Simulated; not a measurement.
# SnBr2, PBE with spin-orbit coupling: a self-consistent calculation at fixed positions

Program: an electronic-structure code (development build), plane waves with its own PAW datasets. The cell is a known structure type with other elements put in, then strained and with its atoms displaced. It was generated, and needn't be a real material.

## Input

Lengths are in Å, energies in eV and positions fractional. Keys for the starting density, mixing and convergence are left out.

```yaml
crystal:
  lattice:
    - [3.854123, -0.07062, 0.014953]
    - [-1.98822, 3.452315, -0.033251]
    - [0.024515, -0.048792, 6.304659]
  atoms:
    - { symbol: Sn, position: [0.011404, 0.009406, 0.980766] }
    - { symbol: Br, position: [0.34275, 0.677718, 0.237325] }
    - { symbol: Br, position: [0.660303, 0.350108, 0.767316] }
kpoints:
  mp_grid: { grid: [5, 5, 3], shift: [0.5, 0.0, 0.0] }
magnetization:
  noncollinear: true
  spin_orbit: true
scf:
  occupations: { method: gaussian, width: 0.0981 }
hamiltonian:
  pseudopotentials: { kind: paw_fr }
  xc: pbe
basis:
  ecutwfc: 420
```

## Result

- Free energy: -11594.0060 eV per cell, -3864.6687 eV per atom (its zero depends on the PAW datasets)
- Energy extrapolated to zero smearing: -11594.0060 eV per cell
- Valence electrons: 28
- k-points at the start of the run: 38
- Spin: spinor wavefunctions, with every site's spin moment under 0.01 μB

Electrons near each atom are the smooth valence density's integral over a sphere (radii in Å: Sn 1.40, Br 1.40). The spheres may overlap, only waves up to 11 Å⁻¹ are summed, and the values aren't ionic charges.

| Atom | Electrons |
|---|---|
| Sn 1 | 12.36 |
| Br 2 | 6.16 |
| Br 3 | 6.28 |

Long-wave Fourier components of the smooth valence density, as its integral over the cell times exp(-iG·r), in electrons:

| h k l | d, Å | Re | Im |
|---|---|---|---|
| 0 0 1 | 6.304 | 12.9 | 1.37 |
| 0 1 0 | 3.415 | 5.33 | -0.21 |
| 1 -1 0 | 3.408 | 5.87 | -0.33 |
| 1 0 0 | 3.305 | 5.10 | -0.58 |
| 0 0 2 | 3.152 | 2.15 | 2.22 |
| 0 1 -1 | 3.022 | 2.83 | -1.08 |
| 1 -1 1 | 3.016 | 13.1 | 1.22 |
| 0 1 1 | 2.984 | 12.6 | 0.03 |
| 1 -1 -1 | 2.981 | 2.76 | -1.56 |
| 1 0 -1 | 2.928 | 12.1 | -1.48 |
| 1 0 1 | 2.926 | 3.11 | 0.51 |
| 0 1 -2 | 2.334 | 7.06 | -1.94 |
| 1 -1 2 | 2.330 | 8.14 | 1.58 |
| 0 1 2 | 2.299 | 8.20 | 0.93 |

This state isn't known to be the ground state.
